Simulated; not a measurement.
# DyNi3B, PBE: a self-consistent calculation at fixed positions

Program: an electronic-structure code (development build), plane waves with its own PAW datasets. The cell is a known structure type with other elements put in, at an estimated volume. It was generated, and needn't be a real material.

## Input

Lengths are in Å, energies in eV and positions fractional. Keys for the starting density, mixing and convergence are left out.

```yaml
crystal:
  lattice:
    - [3.88875883, 0.0, 0.0]
    - [0.0, 3.88875883, 0.0]
    - [0.0, 0.0, 3.88875883]
  atoms:
    - { symbol: Dy, position: [0.0, 0.0, 0.0] }
    - { symbol: Ni, position: [0.0, 0.5, 0.5] }
    - { symbol: Ni, position: [0.5, 0.0, 0.5] }
    - { symbol: Ni, position: [0.5, 0.5, 0.0] }
    - { symbol: B, position: [0.5, 0.5, 0.5] }
kpoints:
  mp_grid: { grid: [5, 5, 5], shift: [0.5, 0.5, 0.5] }
magnetization:
  spin_polarized: true
scf:
  occupations: { method: fermi_dirac }
hamiltonian:
  pseudopotentials: { kind: paw }
  xc: pbe
basis:
  ecutwfc: 420
```

## Result

- Free energy: -28281.9287 eV per cell, -5656.3857 eV per atom (its zero depends on the PAW datasets)
- Energy extrapolated to zero smearing: -28281.7901 eV per cell
- Valence electrons: 77
- k-points at the start of the run: 63 (the crystal's symmetry wasn't imposed)
- Spin: collinear
- Total spin moment of the cell: about 5.1 μB

Electrons near each atom are the smooth valence density's integral over a sphere (radii in Å: Dy 1.40, Ni 1.38, B 1.15). The spheres may overlap, only waves up to 11 Å⁻¹ are summed, and the values aren't ionic charges. The spin moments are the program's own, from other spheres that don't overlap.

| Atom | Electrons | Spin moment, μB |
|---|---|---|
| Dy 1 | 18.08 | 4.77 |
| Ni 2 | 18.20 | 0.07 |
| Ni 3 | 18.20 | 0.07 |
| Ni 4 | 18.20 | 0.07 |
| B 5 | 3.51 | 0.01 |

Long-wave Fourier components of the smooth valence density, as its integral over the cell times exp(-iG·r), in electrons:

| h k l | d, Å | Re | Im |
|---|---|---|---|
| 0 0 1 | 3.889 | -2.25 | 0.00 |
| 0 1 0 | 3.889 | -2.25 | 0.00 |
| 1 0 0 | 3.889 | -2.25 | 0.00 |
| 0 1 1 | 2.750 | -0.06 | 0.00 |
| 0 1 -1 | 2.750 | -0.06 | 0.00 |
| 1 0 1 | 2.750 | -0.06 | 0.00 |
| 1 0 -1 | 2.750 | -0.06 | 0.00 |
| 1 1 0 | 2.750 | -0.06 | 0.00 |
| 1 -1 0 | 2.750 | -0.06 | 0.00 |
| 1 1 1 | 2.245 | 43.3 | 0.00 |
| 1 1 -1 | 2.245 | 43.3 | 0.00 |
| 1 -1 1 | 2.245 | 43.3 | 0.00 |
| 1 -1 -1 | 2.245 | 43.3 | 0.00 |
| 0 0 2 | 1.944 | 39.3 | 0.00 |

This state isn't known to be the ground state. An open f shell has many self-consistent states, and a run often ends in a higher one.
